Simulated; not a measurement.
# Rh2P, a composed functional: a self-consistent calculation at fixed positions

Program: an electronic-structure code (development build), plane waves with its own PAW datasets. The cell is a known structure type with other elements put in, at an estimated volume. It was generated, and needn't be a real material.

## Input

Lengths are in Å, energies in eV and positions fractional. Keys for the starting density, mixing and convergence are left out.

```yaml
crystal:
  lattice:
    - [0.0, 2.69992, 2.69992]
    - [2.69992, 0.0, 2.69992]
    - [2.69992, 2.69992, 0.0]
  atoms:
    - { symbol: Rh, position: [0.25, 0.25, 0.25] }
    - { symbol: Rh, position: [0.75, 0.75, 0.75] }
    - { symbol: P, position: [0.0, 0.0, 0.0] }
kpoints:
  mp_grid: { grid: [6, 6, 6], shift: [0.0, 0.0, 0.0] }
magnetization:
  spin_polarized: false
scf:
  occupations: { method: cold, width: 0.0252 }
  lower_state_search: "off"
hamiltonian:
  pseudopotentials: { kind: paw }
  xc: { exchange: slater, correlation: none }
basis:
  ecutwfc: 420
```

## Result

- Free energy: -13022.3915 eV per cell, -4340.7972 eV per atom (its zero depends on the PAW datasets)
- Energy extrapolated to zero smearing: -13022.3914 eV per cell
- Valence electrons: 39
- k-points at the start of the run: 16
- Spin: not polarised

Electrons near each atom are the smooth valence density's integral over a sphere (radii in Å: Rh 1.40, P 1.39). The spheres may overlap, only waves up to 11 Å⁻¹ are summed, and the values aren't ionic charges.

| Atom | Electrons |
|---|---|
| Rh 1 | 16.81 |
| Rh 2 | 16.81 |
| P 3 | 5.79 |

Long-wave Fourier components of the smooth valence density, as its integral over the cell times exp(-iG·r), in electrons:

| h k l | d, Å | Re | Im |
|---|---|---|---|
| 0 0 1 | 3.118 | 1.86 | 0.00 |
| 0 1 0 | 3.118 | 1.86 | 0.00 |
| 1 0 0 | 3.118 | 1.86 | 0.00 |
| 1 1 1 | 3.118 | 1.86 | 0.00 |
| 0 1 1 | 2.700 | -18.0 | 0.00 |
| 1 0 1 | 2.700 | -18.0 | 0.00 |
| 1 1 0 | 2.700 | -18.0 | 0.00 |
| 0 1 -1 | 1.909 | 12.5 | 0.00 |
| 1 0 -1 | 1.909 | 12.5 | 0.00 |
| 1 1 2 | 1.909 | 12.5 | 0.00 |
| 1 2 1 | 1.909 | 12.5 | 0.00 |
| 1 -1 0 | 1.909 | 12.5 | 0.00 |
| 2 1 1 | 1.909 | 12.5 | 0.00 |
| 0 1 2 | 1.628 | -0.19 | 0.00 |

This state isn't known to be the ground state.
